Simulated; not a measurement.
# Sn2Zr6, a composed functional: a self-consistent calculation at fixed positions

Program: an electronic-structure code (development build), plane waves with its own PAW datasets. The cell is a known structure type with other elements put in, at an estimated volume, with no exact symmetry. It was generated, and needn't be a real material.

## Input

Lengths are in Å, energies in eV and positions fractional. Keys for the starting density, mixing and convergence are left out.

```yaml
crystal:
  lattice:
    - [5.54515247, 0.00144898, 0.00271734]
    - [0.00144898, 5.54169485, -0.00059716]
    - [0.00271734, -0.00059716, 5.54757863]
  atoms:
    - { symbol: Sn, position: [0.976629, 0.963722, 0.026305] }
    - { symbol: Sn, position: [0.51043, 0.477342, 0.529286] }
    - { symbol: Zr, position: [0.269315, 0.022774, 0.503394] }
    - { symbol: Zr, position: [0.48801, 0.765273, 0.004613] }
    - { symbol: Zr, position: [0.74396, 0.02107, 0.433295] }
    - { symbol: Zr, position: [0.51211, 0.261801, 0.992744] }
    - { symbol: Zr, position: [0.008491, 0.487431, 0.739324] }
    - { symbol: Zr, position: [0.983326, 0.529375, 0.236925] }
kpoints:
  mp_grid: { grid: [3, 3, 3], shift: [0.0, 0.0, 0.0] }
magnetization:
  spin_polarized: false
scf:
  occupations: { method: fermi_dirac }
  lower_state_search: "off"
hamiltonian:
  pseudopotentials: { kind: paw }
  xc: { exchange: r2scan, correlation: pbe }
basis:
  ecutwfc: 500
```

## Result

- Free energy: -37244.6982 eV per cell, -4655.5873 eV per atom (its zero depends on the PAW datasets)
- Energy extrapolated to zero smearing: -37244.5561 eV per cell
- Valence electrons: 100
- k-points at the start of the run: 14
- Spin: not polarised

Electrons near each atom are the smooth valence density's integral over a sphere (radii in Å: Sn 1.40, Zr 1.40). The spheres may overlap, only waves up to 11 Å⁻¹ are summed, and the values aren't ionic charges.

| Atom | Electrons |
|---|---|
| Sn 1 | 12.62 |
| Sn 2 | 12.56 |
| Zr 3 | 10.14 |
| Zr 4 | 10.17 |
| Zr 5 | 10.29 |
| Zr 6 | 10.19 |
| Zr 7 | 10.12 |
| Zr 8 | 10.21 |

Long-wave Fourier components of the smooth valence density, as its integral over the cell times exp(-iG·r), in electrons:

| h k l | d, Å | Re | Im |
|---|---|---|---|
| 0 0 1 | 5.548 | 1.01 | -3.34 |
| 1 0 0 | 5.545 | -1.63 | 3.09 |
| 0 1 0 | 5.542 | 0.05 | -0.67 |
| 1 0 1 | 3.924 | 10.1 | -1.96 |
| 0 1 -1 | 3.921 | 1.78 | 12.4 |
| 1 1 0 | 3.921 | 3.45 | 5.08 |
| 0 1 1 | 3.920 | 7.52 | -0.72 |
| 1 0 -1 | 3.920 | 0.69 | 5.00 |
| 1 -1 0 | 3.919 | 2.11 | -4.32 |
| 1 1 1 | 3.203 | 4.62 | 2.82 |
| 1 -1 1 | 3.202 | 0.56 | 1.80 |
| 1 1 -1 | 3.201 | -2.02 | 2.79 |
| 1 -1 -1 | 3.200 | -0.91 | 0.97 |
| 0 0 2 | 2.774 | 23.5 | -2.82 |

This state isn't known to be the ground state.
